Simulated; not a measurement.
# Cl12Os3, a composed functional: a self-consistent calculation at fixed positions

Program: an electronic-structure code (development build), plane waves with its own PAW datasets. The cell is a slab in vacuum. It was generated, and needn't be a real material.

## Input

Lengths are in Å, energies in eV and positions fractional. Keys for the starting density, mixing and convergence are left out.

```yaml
crystal:
  lattice:
    - [3.700257, 0.0, 0.0]
    - [-0.135327, 5.651023, 0.0]
    - [0.0, 0.0, 25.55324]
  atoms:
    - { symbol: Cl, position: [0.505575, 0.066383, 0.157917] }
    - { symbol: Cl, position: [0.435575, 0.022394, 0.378698] }
    - { symbol: Cl, position: [0.36728, 0.946927, 0.600973] }
    - { symbol: Cl, position: [0.545072, 0.819414, 0.027725] }
    - { symbol: Cl, position: [0.443694, 0.717124, 0.241659] }
    - { symbol: Cl, position: [0.38665, 0.619115, 0.472582] }
    - { symbol: Os, position: [0.96436, 0.920711, 0.204952] }
    - { symbol: Os, position: [0.955978, 0.839582, 0.425567] }
    - { symbol: Os, position: [0.851873, 0.739296, 0.652401] }
    - { symbol: Cl, position: [0.999233, 0.290882, 0.038312] }
    - { symbol: Cl, position: [0.962471, 0.167311, 0.272631] }
    - { symbol: Cl, position: [0.911552, 0.086464, 0.488527] }
    - { symbol: Cl, position: [0.994757, 0.676721, 0.140215] }
    - { symbol: Cl, position: [0.892705, 0.609242, 0.364574] }
    - { symbol: Cl, position: [0.874222, 0.441717, 0.591663] }
kpoints:
  mp_grid: { grid: [5, 3, 1], shift: [0.0, 0.5, 0.0] }
magnetization:
  spin_polarized: false
scf:
  occupations: { method: fermi_dirac }
  lower_state_search: "off"
hamiltonian:
  pseudopotentials: { kind: paw }
  xc: { exchange: b88, correlation: lda }
basis:
  ecutwfc: 420
```

## Result

- Free energy: -47749.7429 eV per cell, -3183.3162 eV per atom (its zero depends on the PAW datasets)
- Energy extrapolated to zero smearing: -47749.3457 eV per cell
- Valence electrons: 132
- k-points at the start of the run: 8
- Spin: not polarised

Electrons near each atom are the smooth valence density's integral over a sphere (radii in Å: Cl 1.28, Os 1.40). The spheres may overlap, only waves up to 11 Å⁻¹ are summed, and the values aren't ionic charges.

| Atom | Electrons |
|---|---|
| Cl 1 | 6.35 |
| Cl 2 | 6.27 |
| Cl 3 | 6.11 |
| Cl 4 | 5.88 |
| Cl 5 | 6.34 |
| Cl 6 | 6.22 |
| Os 7 | 15.13 |
| Os 8 | 15.20 |
| Os 9 | 14.39 |
| Cl 10 | 5.89 |
| Cl 11 | 6.30 |
| Cl 12 | 6.37 |
| Cl 13 | 6.33 |
| Cl 14 | 6.51 |
| Cl 15 | 6.21 |

Long-wave Fourier components of the smooth valence density, as its integral over the cell times exp(-iG·r), in electrons:

| h k l | d, Å | Re | Im |
|---|---|---|---|
| 0 0 1 | 25.553 | -32.3 | -41.0 |
| 0 0 2 | 12.777 | 3.51 | -23.3 |
| 0 0 3 | 8.518 | 1.64 | -0.65 |
| 0 0 4 | 6.388 | -9.89 | 26.8 |
| 0 1 0 | 5.651 | 25.0 | 37.4 |
| 0 1 1 | 5.518 | 2.56 | -34.5 |
| 0 1 -1 | 5.518 | -7.65 | 3.49 |
| 0 1 2 | 5.168 | 0.83 | -4.74 |
| 0 1 -2 | 5.168 | -13.1 | -3.13 |
| 0 0 5 | 5.111 | 32.5 | -28.8 |
| 0 1 3 | 4.709 | -4.87 | 4.34 |
| 0 1 -3 | 4.709 | -16.5 | 2.41 |
| 0 0 6 | 4.259 | 2.50 | -1.22 |
| 0 1 4 | 4.233 | -23.7 | 3.58 |

This state isn't known to be the ground state.
